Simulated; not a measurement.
# Br6C2H2, r2SCAN: a self-consistent calculation at fixed positions

Program: an electronic-structure code (development build), plane waves with its own PAW datasets. The cell is strained, with displaced atoms. It was generated, and needn't be a real material.

## Input

Lengths are in Å, energies in eV and positions fractional. Keys for the starting density, mixing and convergence are left out.

```yaml
crystal:
  lattice:
    - [3.208368, 5.451649, -0.083566]
    - [-3.158895, 5.423086, -0.087106]
    - [0.004078, -0.113532, 7.188182]
  atoms:
    - { symbol: Br, position: [0.711102, 0.934006, 0.986895] }
    - { symbol: Br, position: [0.064669, 0.625224, 0.513358] }
    - { symbol: Br, position: [0.353599, 0.699248, 0.994023] }
    - { symbol: Br, position: [0.305649, 0.05079, 0.499901] }
    - { symbol: Br, position: [0.955615, 0.359785, 0.01071] }
    - { symbol: Br, position: [0.652576, 0.300267, 0.513795] }
    - { symbol: C, position: [0.672798, 0.664208, 0.078084] }
    - { symbol: C, position: [0.318583, 0.342962, 0.585478] }
    - { symbol: H, position: [0.667226, 0.659631, 0.236949] }
    - { symbol: H, position: [0.348057, 0.33981, 0.734781] }
kpoints:
  mp_grid: { grid: [3, 4, 3], shift: [0.0, 0.0, 0.5] }
magnetization:
  spin_polarized: false
scf:
  occupations: { method: fermi_dirac }
  lower_state_search: "off"
hamiltonian:
  pseudopotentials: { kind: paw }
  xc: r2scan
basis:
  ecutwfc: 500
```

## Result

- Free energy: -17291.6256 eV per cell, -1729.1626 eV per atom (its zero depends on the PAW datasets)
- Energy extrapolated to zero smearing: -17291.6256 eV per cell
- Valence electrons: 52
- k-points at the start of the run: 19
- Spin: not polarised

Electrons near each atom are the smooth valence density's integral over a sphere (radii in Å: Br 1.40, C 1.06, H 0.66). The spheres may overlap, only waves up to 11 Å⁻¹ are summed, and the values aren't ionic charges.

| Atom | Electrons |
|---|---|
| Br 1 | 6.15 |
| Br 2 | 6.35 |
| Br 3 | 6.11 |
| Br 4 | 6.15 |
| Br 5 | 6.18 |
| Br 6 | 6.08 |
| C 7 | 3.92 |
| C 8 | 4.09 |
| H 9 | 0.80 |
| H 10 | 0.88 |

Long-wave Fourier components of the smooth valence density, as its integral over the cell times exp(-iG·r), in electrons:

| h k l | d, Å | Re | Im |
|---|---|---|---|
| 0 0 1 | 7.186 | 0.08 | 1.47 |
| 1 0 0 | 5.516 | -3.22 | -0.37 |
| 0 1 0 | 5.472 | -4.89 | 0.14 |
| 1 1 0 | 5.435 | -4.57 | -0.08 |
| 1 0 -1 | 4.407 | -3.08 | 9.50 |
| 1 1 -1 | 4.402 | 4.56 | -8.78 |
| 0 1 -1 | 4.390 | -3.00 | 9.72 |
| 1 0 1 | 4.344 | 3.89 | 8.56 |
| 0 1 1 | 4.318 | 3.32 | 9.52 |
| 1 1 1 | 4.271 | -4.82 | -8.06 |
| 0 0 2 | 3.593 | 22.9 | -5.81 |
| 1 -1 0 | 3.183 | -2.91 | 0.83 |
| 2 1 0 | 3.162 | -3.08 | 0.43 |
| 1 2 0 | 3.137 | -2.08 | -0.49 |

This state isn't known to be the ground state.
